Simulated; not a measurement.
# SnLi5, PBE: a self-consistent calculation at fixed positions

Program: an electronic-structure code (development build), plane waves with its own PAW datasets. The cell is a crystal's, with a point defect. It was generated, and needn't be a real material.

## Input

Lengths are in Å, energies in eV and positions fractional. Keys for the starting density, mixing and convergence are left out.

```yaml
crystal:
  lattice:
    - [2.448261, 4.215626, -0.011922]
    - [-2.38192, 4.177324, 0.001188]
    - [-0.040397, -2.806292, 6.810029]
  atoms:
    - { symbol: Sn, position: [0.059801, 0.05479, 0.207238] }
    - { symbol: Li, position: [0.522317, 0.482933, 0.511391] }
    - { symbol: Li, position: [0.216836, 0.23266, 0.655877] }
    - { symbol: Li, position: [0.780424, 0.799792, 0.371135] }
    - { symbol: Li, position: [0.328097, 0.374203, 0.061466] }
    - { symbol: Li, position: [0.644929, 0.619819, 0.935566] }
kpoints:
  mp_grid: { grid: [5, 5, 3], shift: [0.0, 0.0, 0.5] }
magnetization:
  spin_polarized: false
scf:
  occupations: { method: fermi_dirac, width: 0.0392 }
  lower_state_search: "off"
hamiltonian:
  pseudopotentials: { kind: paw }
  xc: pbe
basis:
  ecutwfc: 420
```

## Result

- Free energy: -7048.2553 eV per cell, -1174.7092 eV per atom (its zero depends on the PAW datasets)
- Energy extrapolated to zero smearing: -7048.2469 eV per cell
- Valence electrons: 29
- k-points at the start of the run: 38
- Spin: not polarised

Electrons near each atom are the smooth valence density's integral over a sphere (radii in Å: Sn 1.40, Li 1.40). The spheres may overlap, only waves up to 11 Å⁻¹ are summed, and the values aren't ionic charges.

| Atom | Electrons |
|---|---|
| Sn 1 | 12.17 |
| Li 2 | 2.46 |
| Li 3 | 2.44 |
| Li 4 | 2.53 |
| Li 5 | 2.58 |
| Li 6 | 2.43 |

Long-wave Fourier components of the smooth valence density, as its integral over the cell times exp(-iG·r), in electrons:

| h k l | d, Å | Re | Im |
|---|---|---|---|
| 0 0 1 | 6.806 | 2.28 | -11.5 |
| 1 0 0 | 4.123 | 5.99 | -3.61 |
| 1 1 -1 | 4.112 | 5.21 | 5.27 |
| 0 1 0 | 4.077 | 5.34 | -3.77 |
| 1 0 -1 | 3.904 | 3.65 | 7.33 |
| 1 1 0 | 3.878 | 4.94 | -6.25 |
| 0 1 -1 | 3.846 | 2.38 | 8.41 |
| 0 0 2 | 3.403 | -4.00 | -4.71 |
| 1 1 -2 | 3.245 | -1.75 | 8.28 |
| 1 0 1 | 3.241 | 0.18 | -9.41 |
| 0 1 1 | 3.229 | 0.03 | -8.98 |
| 1 0 -2 | 2.942 | -2.64 | 6.81 |
| 1 1 1 | 2.923 | -1.41 | -7.30 |
| 0 1 -2 | 2.909 | -3.52 | 5.74 |

This state isn't known to be the ground state.
